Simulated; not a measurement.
# MnAgF3, r2SCANh: a self-consistent calculation at fixed positions

Program: an electronic-structure code (development build), plane waves with its own PAW datasets. The cell is a known structure type with other elements put in, at an estimated volume. It was generated, and needn't be a real material.

## Input

Lengths are in Å, energies in eV and positions fractional. Keys for the starting density, mixing and convergence are left out.

```yaml
crystal:
  lattice:
    - [3.849613, 0.0, 0.0]
    - [0.0, 3.849613, 0.0]
    - [0.0, 0.0, 3.849613]
  atoms:
    - { symbol: Mn, position: [0.5, 0.5, 0.5], spin: 4.5 }
    - { symbol: Ag, position: [0.0, 0.0, 0.0], spin: 0.0 }
    - { symbol: F, position: [0.5, 0.5, 0.0], spin: 0.0 }
    - { symbol: F, position: [0.0, 0.5, 0.5], spin: 0.0 }
    - { symbol: F, position: [0.5, 0.0, 0.5], spin: 0.0 }
kpoints:
  mp_grid: { grid: [3, 3, 3], shift: [0, 0, 0] }
magnetization:
  spin_polarized: true
scf:
  occupations: { method: fermi_dirac }
hamiltonian:
  pseudopotentials: { kind: paw }
  xc: r2scanh
basis:
  ecutwfc: 500
```

## Result

The hybrid ran on the mesh above. Its free energy and density were then corrected to a 5×5×5 mesh, by adding the change that an r2SCAN run showed between the two meshes.

- Free energy: -13937.4597 eV per cell, -2787.4919 eV per atom (its zero depends on the PAW datasets)
- Valence electrons: 55
- k-points at the start of the run: 4
- Spin: collinear
- Total spin moment of the cell: about 4.8 μB

Electrons near each atom are the smooth valence density's integral over a sphere (radii in Å: Mn 1.40, Ag 1.40, F 0.96). The spheres may overlap, only waves up to 11 Å⁻¹ are summed, and the values aren't ionic charges. The spin moments are the program's own, from other spheres that don't overlap.

| Atom | Electrons | Spin moment, μB |
|---|---|---|
| Mn 1 | 15.32 | 4.00 |
| Ag 2 | 17.79 | 0.00 |
| F 3 | 6.83 | 0.09 |
| F 4 | 6.83 | 0.09 |
| F 5 | 6.83 | 0.09 |

Long-wave Fourier components of the smooth valence density, as the integral over the cell of the density times exp(-iG·r), in electrons:

| h k l | d, Å | Re | Im |
|---|---|---|---|
| 0 0 1 | 3.850 | -3.08 | 0.00 |
| 0 1 0 | 3.850 | -3.08 | 0.00 |
| 1 0 0 | 3.850 | -3.08 | 0.00 |
| 0 1 1 | 2.722 | 16.4 | 0.00 |
| 0 1 -1 | 2.722 | 16.4 | 0.00 |
| 1 0 1 | 2.722 | 16.4 | 0.00 |
| 1 0 -1 | 2.722 | 16.4 | 0.00 |
| 1 1 0 | 2.722 | 16.4 | 0.00 |
| 1 -1 0 | 2.722 | 16.4 | 0.00 |
| 1 1 1 | 2.223 | 14.7 | 0.00 |
| 1 1 -1 | 2.223 | 14.7 | 0.00 |
| 1 -1 1 | 2.223 | 14.7 | 0.00 |
| 1 -1 -1 | 2.223 | 14.7 | 0.00 |
| 0 0 2 | 1.925 | 27.0 | 0.00 |

This state isn't known to be the ground state. The atoms' spin moments are those before the correction to the finer mesh.
